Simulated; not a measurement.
# La2Ge4Si2Li, r2SCAN: a self-consistent calculation at fixed positions

Program: an electronic-structure code (development build), plane waves with its own PAW datasets. The cell is disordered. It was generated, and needn't be a real material.

## Input

Lengths are in Å, energies in eV and positions fractional. Keys for the starting density, mixing and convergence are left out.

```yaml
crystal:
  lattice:
    - [4.969057, -0.743524, -0.381702]
    - [-0.263278, 5.823322, -1.810265]
    - [0.039325, 0.283515, 6.668708]
  atoms:
    - { symbol: La, position: [0.496157, 0.94145, 0.516871] }
    - { symbol: La, position: [0.327034, 0.815542, 0.984705] }
    - { symbol: Ge, position: [0.955902, 0.332963, 0.72208] }
    - { symbol: Ge, position: [0.872876, 0.100851, 0.969437] }
    - { symbol: Ge, position: [0.789742, 0.69144, 0.749497] }
    - { symbol: Ge, position: [0.017721, 0.545191, 0.435098] }
    - { symbol: Si, position: [0.38719, 0.414433, 0.603551] }
    - { symbol: Si, position: [0.60967, 0.496114, 0.191992] }
    - { symbol: Li, position: [0.015981, 0.113521, 0.342803] }
kpoints:
  mp_grid: { grid: [4, 3, 3], shift: [0.5, 0.0, 0.5] }
magnetization:
  spin_polarized: false
scf:
  occupations: { method: fermi_dirac, width: 0.1333 }
  lower_state_search: "off"
hamiltonian:
  pseudopotentials: { kind: paw }
  xc: r2scan
basis:
  ecutwfc: 500
```

## Result

- Free energy: -31223.0421 eV per cell, -3469.2269 eV per atom (its zero depends on the PAW datasets)
- Energy extrapolated to zero smearing: -31222.8913 eV per cell
- Valence electrons: 89
- k-points at the start of the run: 18
- Spin: not polarised

Electrons near each atom are the smooth valence density's integral over a sphere (radii in Å: La 1.40, Ge 1.40, Si 1.40, Li 1.40). The spheres may overlap, only waves up to 11 Å⁻¹ are summed, and the values aren't ionic charges.

| Atom | Electrons |
|---|---|
| La 1 | 8.35 |
| La 2 | 8.33 |
| Ge 3 | 13.29 |
| Ge 4 | 13.05 |
| Ge 5 | 13.41 |
| Ge 6 | 13.18 |
| Si 7 | 3.51 |
| Si 8 | 2.97 |
| Li 9 | 2.95 |

Long-wave Fourier components of the smooth valence density, as its integral over the cell times exp(-iG·r), in electrons:

| h k l | d, Å | Re | Im |
|---|---|---|---|
| 0 0 1 | 6.403 | -4.16 | 21.2 |
| 0 1 0 | 5.796 | -5.33 | 4.01 |
| 0 1 -1 | 5.034 | 16.9 | 0.86 |
| 1 0 0 | 4.936 | 22.6 | 15.3 |
| 1 0 -1 | 4.165 | 12.0 | -3.35 |
| 1 -1 0 | 4.162 | -15.0 | 13.6 |
| 0 1 1 | 3.811 | 16.3 | -6.11 |
| 1 0 1 | 3.696 | -15.2 | 12.9 |
| 1 -1 1 | 3.646 | 6.08 | 11.2 |
| 1 1 0 | 3.452 | -10.7 | -12.1 |
| 1 1 -1 | 3.414 | 16.1 | 6.40 |
| 1 -1 -1 | 3.351 | 14.2 | 5.08 |
| 0 0 2 | 3.202 | 4.17 | 7.19 |
| 0 1 -2 | 3.195 | 17.9 | 0.65 |

This state isn't known to be the ground state.
